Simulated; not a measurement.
# Fe2Rb2S4, r2SCAN: a self-consistent calculation at fixed positions

Program: an electronic-structure code (development build), plane waves with its own PAW datasets. The cell matches entry 1008341 of the Crystallography Open Database, at 0.963 times its volume per atom.

## Input

Lengths are in Å, energies in eV and positions fractional. Keys for the starting density, mixing and convergence are left out.

```yaml
crystal:
  lattice:
    - [3.57720992, 5.80747316, 0.0]
    - [3.57720992, -5.80747316, 0.0]
    - [2.01793152, 0.0, -4.9945553]
  atoms:
    - { symbol: Fe, position: [0.0, 0.0, 0.75] }
    - { symbol: Fe, position: [0.0, 0.0, 0.25] }
    - { symbol: Rb, position: [0.355, 0.645, 0.75] }
    - { symbol: Rb, position: [0.645, 0.355, 0.25] }
    - { symbol: S, position: [0.312, 0.106, 0.9] }
    - { symbol: S, position: [0.894, 0.688, 0.6] }
    - { symbol: S, position: [0.688, 0.894, 0.1] }
    - { symbol: S, position: [0.106, 0.312, 0.4] }
kpoints:
  mp_grid: { grid: [3, 3, 4], shift: [0.0, 0.0, 0.0] }
magnetization:
  spin_polarized: true
scf:
  occupations: { method: tetrahedron }
hamiltonian:
  pseudopotentials: { kind: paw }
  xc: r2scan
basis:
  ecutwfc: 500
```

## Result

- Free energy: -19159.2888 eV per cell, -2394.9111 eV per atom (its zero depends on the PAW datasets)
- Valence electrons: 74
- k-points at the start of the run: 19 (the crystal's symmetry wasn't imposed)
- Spin: collinear
- Total spin moment of the cell: about 0.0 μB

Electrons near each atom are the smooth valence density's integral over a sphere (radii in Å: Fe 1.40, Rb 1.40, S 1.32). The spheres may overlap, only waves up to 11 Å⁻¹ are summed, and the values aren't ionic charges. The spin moments are the program's own, from other spheres that don't overlap.

| Atom | Electrons | Spin moment, μB |
|---|---|---|
| Fe 1 | 15.70 | 3.32 |
| Fe 2 | 15.70 | -3.32 |
| Rb 3 | 7.47 | 0.00 |
| Rb 4 | 7.47 | 0.00 |
| S 5 | 5.38 | 0.00 |
| S 6 | 5.38 | 0.00 |
| S 7 | 5.38 | 0.00 |
| S 8 | 5.38 | 0.00 |

Long-wave Fourier components of the smooth valence density, as its integral over the cell times exp(-iG·r), in electrons:

| h k l | d, Å | Re | Im |
|---|---|---|---|
| 1 -1 0 | 5.808 | 30.5 | 0.00 |
| 0 1 0 | 5.760 | 24.0 | 0.00 |
| 1 0 0 | 5.760 | 24.0 | 0.00 |
| 1 0 1 | 4.583 | 3.08 | 0.00 |
| 0 1 1 | 4.583 | -3.08 | 0.00 |
| 1 -1 1 | 3.787 | -2.08 | 0.00 |
| 1 -1 -1 | 3.787 | 2.08 | 0.00 |
| 2 -1 0 | 3.344 | 31.3 | 0.00 |
| 1 -2 0 | 3.344 | 31.3 | 0.00 |
| 1 1 0 | 3.317 | 22.5 | 0.00 |
| 1 0 -1 | 3.282 | -14.3 | 0.00 |
| 0 1 -1 | 3.282 | 14.3 | 0.00 |
| 2 -1 1 | 3.058 | -3.01 | 0.00 |
| 1 -2 -1 | 3.058 | 3.01 | 0.00 |

This state isn't known to be the ground state.
